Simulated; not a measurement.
# AuAl2, PBE with spin-orbit coupling: a self-consistent calculation at fixed positions

Program: an electronic-structure code (development build), plane waves with its own PAW datasets. The cell matches entry 9008999 of the Crystallography Open Database, at 1.034 times its volume per atom.

## Input

Lengths are in Å, energies in eV and positions fractional. Keys for the starting density, mixing and convergence are left out.

```yaml
crystal:
  lattice:
    - [0.0, 3.03379529, 3.03379529]
    - [3.03379529, 0.0, 3.03379529]
    - [3.03379529, 3.03379529, 0.0]
  atoms:
    - { symbol: Au, position: [0.0, 0.0, 0.0] }
    - { symbol: Al, position: [0.25, 0.25, 0.25] }
    - { symbol: Al, position: [0.75, 0.75, 0.75] }
kpoints:
  mp_grid: { grid: [5, 5, 5], shift: [0.0, 0.0, 0.0] }
magnetization:
  noncollinear: true
  spin_orbit: true
scf:
  occupations: { method: fermi_dirac, width: 0.1219 }
hamiltonian:
  pseudopotentials: { kind: paw_fr }
  xc: pbe
basis:
  ecutwfc: 420
```

## Result

- Free energy: -14263.2841 eV per cell, -4754.4280 eV per atom (its zero depends on the PAW datasets)
- Energy extrapolated to zero smearing: -14263.2670 eV per cell
- Valence electrons: 25
- k-points at the start of the run: 10
- Spin: spinor wavefunctions, with every site's spin moment under 0.01 μB

Electrons near each atom are the smooth valence density's integral over a sphere (radii in Å: Au 1.40, Al 1.40). The spheres may overlap, only waves up to 11 Å⁻¹ are summed, and the values aren't ionic charges.

| Atom | Electrons |
|---|---|
| Au 1 | 18.16 |
| Al 2 | 2.13 |
| Al 3 | 2.13 |

Long-wave Fourier components of the smooth valence density, as its integral over the cell times exp(-iG·r), in electrons:

| h k l | d, Å | Re | Im |
|---|---|---|---|
| 0 0 1 | 3.503 | 13.2 | 0.00 |
| 0 1 0 | 3.503 | 13.2 | 0.00 |
| 1 0 0 | 3.503 | 13.2 | 0.00 |
| 1 1 1 | 3.503 | 13.2 | 0.00 |
| 0 1 1 | 3.034 | 10.8 | 0.00 |
| 1 0 1 | 3.034 | 10.8 | 0.00 |
| 1 1 0 | 3.034 | 10.8 | 0.00 |
| 0 1 -1 | 2.145 | 7.57 | 0.00 |
| 1 0 -1 | 2.145 | 7.57 | 0.00 |
| 1 1 2 | 2.145 | 7.57 | 0.00 |
| 1 2 1 | 2.145 | 7.57 | 0.00 |
| 1 -1 0 | 2.145 | 7.57 | 0.00 |
| 2 1 1 | 2.145 | 7.57 | 0.00 |
| 0 1 2 | 1.829 | 5.81 | 0.00 |

This state isn't known to be the ground state.
